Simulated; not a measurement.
# ReCl6Sr2Zn, PBE +U: a self-consistent calculation at fixed positions

Program: an electronic-structure code (development build), plane waves with its own PAW datasets. The cell is a known structure type with other elements put in, at an estimated volume. It was generated, and needn't be a real material.

## Input

Lengths are in Å, energies in eV and positions fractional. Keys for the starting density, mixing and convergence are left out.

```yaml
crystal:
  lattice:
    - [0.0, 6.764264, 0.0]
    - [6.764264, 0.0, 0.0]
    - [3.382132, 3.382132, -4.853452]
  atoms:
    - { symbol: Re, position: [0.5, 0.5, 0.0], spin: -0.18 }
    - { symbol: Cl, position: [0.257, 0.257, 0.486] }
    - { symbol: Cl, position: [0.743, 0.743, 0.514] }
    - { symbol: Cl, position: [0.2238, 0.2934, 0.0] }
    - { symbol: Cl, position: [0.2934, 0.7762, 0.0] }
    - { symbol: Cl, position: [0.7762, 0.7066, 0.0] }
    - { symbol: Cl, position: [0.7066, 0.2238, 0.0] }
    - { symbol: Sr, position: [0.75, 0.25, 0.5] }
    - { symbol: Sr, position: [0.25, 0.75, 0.5] }
    - { symbol: Zn, position: [0.0, 0.0, 0.0] }
kpoints:
  mp_grid: { grid: [3, 3, 4], shift: [0.0, 0.0, 0.0] }
magnetization:
  spin_polarized: true
scf:
  occupations: { method: fermi_dirac }
  lower_state_search: "off"
hamiltonian:
  pseudopotentials: { kind: paw }
  xc: pbe
  hubbard:
    projectors: all-electron-ortho-atomic
    sites:
      - { species: Re, l: d, u_eff: 1.19 }
      - { species: Cl, l: p, u_eff: 0.0 }
    v: [{ species: [Re, Cl], l: [d, p], v: 1.26, r_cut: 2.8 }]
basis:
  ecutwfc: 420
```

## Result

- Free energy: -27761.5801 eV per cell, -2776.1580 eV per atom (its zero depends on the PAW datasets)
- Valence electrons: 89
- Spin: collinear
- Total spin moment of the cell: about -0.1 μB

Electrons near each atom are the smooth valence density's integral over a sphere (radii in Å: Re 1.40, Cl 1.28, Sr 1.40, Zn 1.40). The spheres may overlap, only waves up to 11 Å⁻¹ are summed, and the values aren't ionic charges. The spin moments are the program's own, from other spheres that don't overlap.

| Atom | Electrons | Spin moment, μB |
|---|---|---|
| Re 1 | 14.20 | -0.04 |
| Cl 2 | 6.36 | 0.00 |
| Cl 3 | 6.36 | 0.00 |
| Cl 4 | 6.37 | 0.00 |
| Cl 5 | 6.37 | 0.00 |
| Cl 6 | 6.37 | 0.00 |
| Cl 7 | 6.37 | 0.00 |
| Sr 8 | 7.89 | 0.00 |
| Sr 9 | 7.89 | 0.00 |
| Zn 10 | 11.29 | -0.01 |

Long-wave Fourier components of the smooth valence density, as its integral over the cell times exp(-iG·r), in electrons:

| h k l | d, Å | Re | Im |
|---|---|---|---|
| 0 1 0 | 5.550 | -3.60 | 0.00 |
| 0 1 1 | 5.550 | -3.60 | 0.00 |
| 1 0 0 | 5.550 | -3.60 | 0.00 |
| 1 0 1 | 5.550 | -3.60 | 0.00 |
| 0 0 1 | 4.854 | 19.2 | 0.00 |
| 1 1 1 | 4.783 | 18.1 | 0.00 |
| 1 -1 0 | 4.783 | 18.1 | 0.00 |
| 1 1 0 | 3.407 | 19.9 | 0.00 |
| 1 1 2 | 3.407 | 19.9 | 0.00 |
| 1 -1 1 | 3.407 | 19.9 | 0.00 |
| 1 -1 -1 | 3.407 | 19.9 | 0.00 |
| 0 2 1 | 3.382 | 22.2 | 0.00 |
| 2 0 1 | 3.382 | 22.2 | 0.00 |
| 0 1 2 | 2.919 | 0.36 | 0.00 |

This state isn't known to be the ground state.
